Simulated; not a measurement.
# S4Hg2In2, a composed functional: a self-consistent calculation at fixed positions

Program: an electronic-structure code (development build), plane waves with its own PAW datasets. The cell is a known structure type with other elements put in, then strained and with its atoms displaced. It was generated, and needn't be a real material.

## Input

Lengths are in Å, energies in eV and positions fractional. Keys for the starting density, mixing and convergence are left out.

```yaml
crystal:
  lattice:
    - [3.784609, 0.006865, -0.004058]
    - [-1.886359, 3.260512, 0.002008]
    - [-0.015766, -9.3e-05, 14.759138]
  atoms:
    - { symbol: S, position: [0.291314, 0.677388, 0.588004] }
    - { symbol: S, position: [0.66409, 0.360469, 0.105691] }
    - { symbol: S, position: [0.344745, 0.669236, 0.913519] }
    - { symbol: S, position: [0.621945, 0.336306, 0.40408] }
    - { symbol: Hg, position: [0.344289, 0.669768, 0.246937] }
    - { symbol: Hg, position: [0.704837, 0.3382, 0.757439] }
    - { symbol: In, position: [0.024032, 0.03411, 0.005922] }
    - { symbol: In, position: [0.023898, 0.048758, 0.493394] }
kpoints:
  mp_grid: { grid: [6, 6, 2], shift: [0.0, 0.0, 0.0] }
magnetization:
  spin_polarized: false
scf:
  occupations: { method: gaussian, width: 0.0335 }
  lower_state_search: "off"
hamiltonian:
  pseudopotentials: { kind: paw }
  xc: { exchange: { rpbe: 0.89, pbe: 0.11 }, correlation: lyp }
basis:
  ecutwfc: 420
```

## Result

- Free energy: -42453.4987 eV per cell, -5306.6873 eV per atom (its zero depends on the PAW datasets)
- Energy extrapolated to zero smearing: -42453.4971 eV per cell
- Valence electrons: 90
- k-points at the start of the run: 40
- Spin: not polarised

Electrons near each atom are the smooth valence density's integral over a sphere (radii in Å: S 1.32, Hg 1.40, In 1.40). The spheres may overlap, only waves up to 11 Å⁻¹ are summed, and the values aren't ionic charges.

| Atom | Electrons |
|---|---|
| S 1 | 5.34 |
| S 2 | 5.32 |
| S 3 | 5.35 |
| S 4 | 5.39 |
| Hg 5 | 18.43 |
| Hg 6 | 18.43 |
| In 7 | 11.51 |
| In 8 | 11.60 |

Long-wave Fourier components of the smooth valence density, as its integral over the cell times exp(-iG·r), in electrons:

| h k l | d, Å | Re | Im |
|---|---|---|---|
| 0 0 1 | 14.759 | 1.10 | -1.81 |
| 0 0 2 | 7.380 | -5.47 | 0.84 |
| 0 0 3 | 4.920 | -3.88 | -1.78 |
| 0 0 4 | 3.690 | 36.1 | -0.67 |
| 1 0 0 | 3.279 | -1.55 | -1.41 |
| 1 -1 0 | 3.269 | -4.40 | 2.58 |
| 0 1 0 | 3.264 | -4.27 | -3.35 |
| 1 0 -1 | 3.203 | 17.7 | -2.95 |
| 1 0 1 | 3.200 | -18.7 | 4.96 |
| 1 -1 -1 | 3.193 | -15.8 | 4.11 |
| 1 -1 1 | 3.190 | 15.9 | -4.46 |
| 0 1 -1 | 3.187 | -17.6 | 1.24 |
| 0 1 1 | 3.187 | 16.4 | 0.07 |
| 1 0 -2 | 2.999 | 24.7 | -3.64 |

This state isn't known to be the ground state.
